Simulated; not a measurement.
# Cl2B2N2H10, a composed functional: a self-consistent calculation at fixed positions

Program: an electronic-structure code (development build), plane waves with its own PAW datasets. The cell is strained, with displaced atoms. It was generated, and needn't be a real material.

## Input

Lengths are in Å, energies in eV and positions fractional. Keys for the starting density, mixing and convergence are left out.

```yaml
crystal:
  lattice:
    - [3.378461, 2.980993, -0.011311]
    - [3.370919, -2.972458, -0.00314]
    - [0.017877, 0.011438, -8.36562]
  atoms:
    - { symbol: Cl, position: [0.668606, 0.327814, 0.152081] }
    - { symbol: Cl, position: [0.323846, 0.667715, 0.66347] }
    - { symbol: B, position: [0.861516, 0.153002, 0.972173] }
    - { symbol: B, position: [0.134193, 0.85134, 0.483438] }
    - { symbol: "N", position: [0.111512, 0.899013, 0.044829] }
    - { symbol: "N", position: [0.900473, 0.113975, 0.544683] }
    - { symbol: H, position: [0.965449, 0.316873, 0.922847] }
    - { symbol: H, position: [0.035478, 0.686641, 0.414562] }
    - { symbol: H, position: [0.69736, 0.005553, 0.899607] }
    - { symbol: H, position: [0.318309, 0.981083, 0.409344] }
    - { symbol: H, position: [0.219641, 0.787929, 0.95209] }
    - { symbol: H, position: [0.786356, 0.214615, 0.467442] }
    - { symbol: H, position: [0.997126, 0.737031, 0.127673] }
    - { symbol: H, position: [0.008789, 0.242738, 0.629518] }
    - { symbol: H, position: [0.252664, 0.973043, 0.123164] }
    - { symbol: H, position: [0.732449, 0.021467, 0.609517] }
kpoints:
  mp_grid: { grid: [4, 4, 2], shift: [0.0, 0.0, 0.5] }
magnetization:
  spin_polarized: false
scf:
  occupations: { method: fermi_dirac, width: 0.0236 }
  lower_state_search: "off"
hamiltonian:
  pseudopotentials: { kind: paw }
  xc: { exchange: { slater: 0.37, rpbe: 0.63 }, correlation: pbe }
basis:
  ecutwfc: 420
```

## Result

- Free energy: -3349.0010 eV per cell, -209.3126 eV per atom (its zero depends on the PAW datasets)
- Energy extrapolated to zero smearing: -3349.0010 eV per cell
- Valence electrons: 40
- k-points at the start of the run: 16
- Spin: not polarised

Electrons near each atom are the smooth valence density's integral over a sphere (radii in Å: Cl 1.28, B 1.15, N 1.02, H 0.66). The spheres may overlap, only waves up to 11 Å⁻¹ are summed, and the values aren't ionic charges.

| Atom | Electrons |
|---|---|
| Cl 1 | 6.32 |
| Cl 2 | 6.31 |
| B 3 | 3.82 |
| B 4 | 3.81 |
| N 5 | 5.47 |
| N 6 | 5.64 |
| H 7 | 0.97 |
| H 8 | 0.89 |
| H 9 | 0.78 |
| H 10 | 0.77 |
| H 11 | 0.95 |
| H 12 | 1.17 |
| H 13 | 0.71 |
| H 14 | 0.84 |
| H 15 | 0.98 |
| H 16 | 0.88 |

Long-wave Fourier components of the smooth valence density, as its integral over the cell times exp(-iG·r), in electrons:

| h k l | d, Å | Re | Im |
|---|---|---|---|
| 0 0 1 | 8.366 | 0.31 | 0.46 |
| 1 0 0 | 4.470 | 7.21 | -0.32 |
| 0 1 0 | 4.459 | 6.76 | -0.28 |
| 0 0 2 | 4.183 | 9.60 | -11.3 |
| 1 0 1 | 3.951 | 3.19 | 2.23 |
| 0 1 1 | 3.936 | -3.50 | -1.99 |
| 1 0 -1 | 3.935 | -3.87 | 1.84 |
| 0 1 -1 | 3.934 | 3.36 | -1.81 |
| 1 1 0 | 3.375 | 19.1 | -0.31 |
| 1 1 1 | 3.134 | 0.11 | -0.17 |
| 1 1 -1 | 3.125 | 0.27 | -0.69 |
| 1 0 2 | 3.062 | 8.29 | 0.95 |
| 0 1 2 | 3.052 | 7.70 | 0.12 |
| 0 1 -2 | 3.050 | 8.38 | -1.38 |

This state isn't known to be the ground state.
